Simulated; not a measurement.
# P4InGe4N2, PBE with spin-orbit coupling: a self-consistent calculation at fixed positions

Program: an electronic-structure code (development build), plane waves with its own PAW datasets. The cell is a known structure type with other elements put in, at an estimated volume. It was generated, and needn't be a real material.

## Input

Lengths are in Å, energies in eV and positions fractional. Keys for the starting density, mixing and convergence are left out.

```yaml
crystal:
  lattice:
    - [0.0, 3.880328, 0.0]
    - [7.085384, -1.940164, 0.0]
    - [2.056259, 0.0, -6.113933]
  atoms:
    - { symbol: P, position: [0.40878, 0.81756, 0.38929] }
    - { symbol: P, position: [0.59122, 0.18244, 0.61071] }
    - { symbol: P, position: [0.3448, 0.6896, 0.93761] }
    - { symbol: P, position: [0.6552, 0.3104, 0.06239] }
    - { symbol: In, position: [0.0, 0.0, 0.0] }
    - { symbol: Ge, position: [0.2033, 0.4066, 0.72985] }
    - { symbol: Ge, position: [0.7967, 0.5934, 0.27015] }
    - { symbol: Ge, position: [0.06439, 0.12878, 0.33834] }
    - { symbol: Ge, position: [0.93561, 0.87122, 0.66166] }
    - { symbol: "N", position: [0.21682, 0.43364, 0.3568] }
    - { symbol: "N", position: [0.78318, 0.56636, 0.6432] }
kpoints:
  mp_grid: { grid: [5, 3, 3], shift: [0.0, 0.0, 0.5] }
magnetization:
  noncollinear: true
  spin_orbit: true
scf:
  occupations: { method: fermi_dirac }
hamiltonian:
  pseudopotentials: { kind: paw_fr }
  xc: pbe
basis:
  ecutwfc: 420
```

## Result

- Free energy: -26560.5399 eV per cell, -2414.5945 eV per atom (its zero depends on the PAW datasets)
- Energy extrapolated to zero smearing: -26560.4403 eV per cell
- Valence electrons: 99
- k-points at the start of the run: 23
- Spin: spinor wavefunctions, with every site's spin moment under 0.01 μB

Electrons near each atom are the smooth valence density's integral over a sphere (radii in Å: P 1.39, In 1.40, Ge 1.40, N 1.02). The spheres may overlap, only waves up to 11 Å⁻¹ are summed, and the values aren't ionic charges.

| Atom | Electrons |
|---|---|
| P 1 | 4.21 |
| P 2 | 4.21 |
| P 3 | 4.21 |
| P 4 | 4.21 |
| In 5 | 11.52 |
| Ge 6 | 12.87 |
| Ge 7 | 12.87 |
| Ge 8 | 13.16 |
| Ge 9 | 13.16 |
| N 10 | 4.60 |
| N 11 | 4.60 |

Long-wave Fourier components of the smooth valence density, as its integral over the cell times exp(-iG·r), in electrons:

| h k l | d, Å | Re | Im |
|---|---|---|---|
| 0 1 0 | 6.716 | -0.36 | 0.00 |
| 0 0 1 | 6.114 | -9.67 | 0.00 |
| 0 1 1 | 5.472 | 1.85 | 0.00 |
| 0 1 -1 | 3.939 | 7.13 | 0.00 |
| 1 0 0 | 3.728 | 29.3 | 0.00 |
| 1 -1 0 | 3.728 | 29.3 | 0.00 |
| 0 2 1 | 3.442 | -24.8 | 0.00 |
| 0 2 0 | 3.358 | 14.1 | 0.00 |
| 1 0 1 | 3.316 | 3.97 | 0.00 |
| 1 -1 -1 | 3.316 | 3.96 | 0.00 |
| 0 1 2 | 3.192 | 25.3 | 0.00 |
| 1 0 -1 | 3.065 | -9.50 | 0.00 |
| 1 -1 1 | 3.065 | -9.49 | 0.00 |
| 0 0 2 | 3.057 | -18.2 | 0.00 |

This state isn't known to be the ground state.
